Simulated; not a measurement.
# Te4Ag6K2, r2SCAN: a self-consistent calculation at fixed positions

Program: an electronic-structure code (development build), plane waves with its own PAW datasets. The cell is a known structure type with other elements put in, at an estimated volume. It was generated, and needn't be a real material.

## Input

Lengths are in Å, energies in eV and positions fractional. Keys for the starting density, mixing and convergence are left out.

```yaml
crystal:
  lattice:
    - [0.0, 4.486784, 0.0]
    - [8.595838, -2.243392, 0.0]
    - [3.369623, 0.0, -8.399125]
  atoms:
    - { symbol: Te, position: [0.5213, 0.0426, 0.7577] }
    - { symbol: Te, position: [0.4787, 0.9574, 0.2423] }
    - { symbol: Ag, position: [0.5843, 0.1686, 0.3976] }
    - { symbol: Ag, position: [0.4157, 0.8314, 0.6024] }
    - { symbol: Te, position: [0.7983, 0.5966, 0.6939] }
    - { symbol: Te, position: [0.2017, 0.4034, 0.3061] }
    - { symbol: K, position: [0.1336, 0.2672, 0.9554] }
    - { symbol: K, position: [0.8664, 0.7328, 0.0446] }
    - { symbol: Ag, position: [0.9304, 0.8608, 0.4136] }
    - { symbol: Ag, position: [0.0696, 0.1392, 0.5864] }
    - { symbol: Ag, position: [0.6959, 0.3918, 0.5289] }
    - { symbol: Ag, position: [0.3041, 0.6082, 0.4711] }
kpoints:
  mp_grid: { grid: [4, 3, 2], shift: [0.5, 0.5, 0.0] }
magnetization:
  spin_polarized: false
scf:
  occupations: { method: cold, width: 0.0204 }
  lower_state_search: "off"
hamiltonian:
  pseudopotentials: { kind: paw }
  xc: r2scan
basis:
  ecutwfc: 500
```

## Result

- Free energy: -76692.6016 eV per cell, -6391.0501 eV per atom (its zero depends on the PAW datasets)
- Energy extrapolated to zero smearing: -76692.6016 eV per cell
- Valence electrons: 196
- k-points at the start of the run: 12
- Spin: not polarised

Electrons near each atom are the smooth valence density's integral over a sphere (radii in Å: Te 1.40, Ag 1.40, K 1.40). The spheres may overlap, only waves up to 11 Å⁻¹ are summed, and the values aren't ionic charges.

| Atom | Electrons |
|---|---|
| Te 1 | 14.26 |
| Te 2 | 14.26 |
| Ag 3 | 18.21 |
| Ag 4 | 18.21 |
| Te 5 | 14.21 |
| Te 6 | 14.21 |
| K 7 | 7.80 |
| K 8 | 7.80 |
| Ag 9 | 18.23 |
| Ag 10 | 18.23 |
| Ag 11 | 18.17 |
| Ag 12 | 18.17 |

Long-wave Fourier components of the smooth valence density, as its integral over the cell times exp(-iG·r), in electrons:

| h k l | d, Å | Re | Im |
|---|---|---|---|
| 0 0 1 | 8.399 | -87.8 | 0.00 |
| 0 1 0 | 7.978 | 15.1 | 0.00 |
| 0 1 1 | 7.298 | -2.22 | 0.00 |
| 0 1 -1 | 4.939 | 5.12 | 0.00 |
| 0 1 2 | 4.464 | -3.86 | 0.00 |
| 1 0 0 | 4.319 | -17.1 | 0.00 |
| 1 -1 0 | 4.319 | -17.1 | 0.00 |
| 0 2 1 | 4.272 | 24.3 | 0.00 |
| 0 0 2 | 4.200 | 19.8 | 0.00 |
| 1 0 1 | 4.009 | 0.79 | 0.00 |
| 1 -1 -1 | 4.009 | 0.79 | 0.00 |
| 0 2 0 | 3.989 | 1.51 | 0.00 |
| 1 0 -1 | 3.693 | 21.4 | 0.00 |
| 1 -1 1 | 3.693 | 21.4 | 0.00 |

This state isn't known to be the ground state.
